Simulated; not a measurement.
# SmPd2Ga2, PBE +U: a self-consistent calculation at fixed positions

Program: an electronic-structure code (development build), plane waves with its own PAW datasets. The cell matches entry 4312427 of the Crystallography Open Database, at 0.987 times its volume per atom.

## Input

Lengths are in Å, energies in eV and positions fractional. Keys for the starting density, mixing and convergence are left out.

```yaml
crystal:
  lattice:
    - [-2.09930449, 2.09930449, 5.18429143]
    - [2.09930449, -2.09930449, 5.18429143]
    - [2.09930449, 2.09930449, -5.18429143]
  atoms:
    - { symbol: Sm, position: [0.0, 0.0, 0.0] }
    - { symbol: Pd, position: [0.75, 0.25, 0.5] }
    - { symbol: Pd, position: [0.25, 0.75, 0.5] }
    - { symbol: Ga, position: [0.3814, 0.3814, 0.0] }
    - { symbol: Ga, position: [0.6186, 0.6186, 0.0] }
kpoints:
  mp_grid: { grid: [5, 5, 6], shift: [0.5, 0.5, 0.5] }
magnetization:
  spin_polarized: true
scf:
  occupations: { method: methfessel_paxton, width: 0.082 }
hamiltonian:
  pseudopotentials: { kind: paw }
  xc: pbe
  hubbard:
    projectors: all-electron-ortho-atomic
    sites: [{ species: Sm, l: f, u_eff: 2.38 }]
basis:
  ecutwfc: 420
```

## Result

- Free energy: -29759.3320 eV per cell, -5951.8664 eV per atom (its zero depends on the PAW datasets)
- Energy extrapolated to zero smearing: -29759.3320 eV per cell
- Valence electrons: 78
- k-points at the start of the run: 75 (the crystal's symmetry wasn't imposed)
- Spin: collinear
- Total spin moment of the cell: about 6.1 μB

Electrons near each atom are the smooth valence density's integral over a sphere (radii in Å: Sm 1.40, Pd 1.40, Ga 1.40). The spheres may overlap, only waves up to 11 Å⁻¹ are summed, and the values aren't ionic charges. The spin moments are the program's own, from other spheres that don't overlap.

| Atom | Electrons | Spin moment, μB |
|---|---|---|
| Sm 1 | 13.78 | 5.69 |
| Pd 2 | 17.49 | 0.03 |
| Pd 3 | 17.49 | 0.03 |
| Ga 4 | 12.41 | 0.01 |
| Ga 5 | 12.41 | 0.01 |

Eigenvalues of the Hubbard occupation matrices (spin up; spin down):

- Sm 1 4f: 0.01 0.74 0.98 0.98 0.98 0.99 0.99; 0.00 0.00 0.00 0.00 0.00 0.00 0.00

Long-wave Fourier components of the smooth valence density, as its integral over the cell times exp(-iG·r), in electrons:

| h k l | d, Å | Re | Im |
|---|---|---|---|
| 1 1 -1 | 5.184 | -16.4 | 0.00 |
| 0 1 0 | 3.892 | -4.33 | 0.00 |
| 0 1 -1 | 3.892 | -4.34 | 0.00 |
| 1 0 0 | 3.892 | -4.34 | 0.00 |
| 1 0 -1 | 3.892 | -4.34 | 0.00 |
| 0 0 1 | 2.969 | 3.60 | 0.00 |
| 1 -1 0 | 2.969 | 3.61 | 0.00 |
| 1 2 -2 | 2.668 | 18.2 | 0.00 |
| 1 2 -1 | 2.668 | 18.2 | 0.00 |
| 2 1 -2 | 2.668 | 18.2 | 0.00 |
| 2 1 -1 | 2.668 | 18.2 | 0.00 |
| 2 2 -2 | 2.592 | 11.4 | 0.00 |
| 0 2 -1 | 2.576 | 29.0 | 0.00 |
| 1 1 0 | 2.576 | 29.1 | 0.00 |

This state isn't known to be the ground state. An open f shell has many self-consistent states, and a run often ends in a higher one.
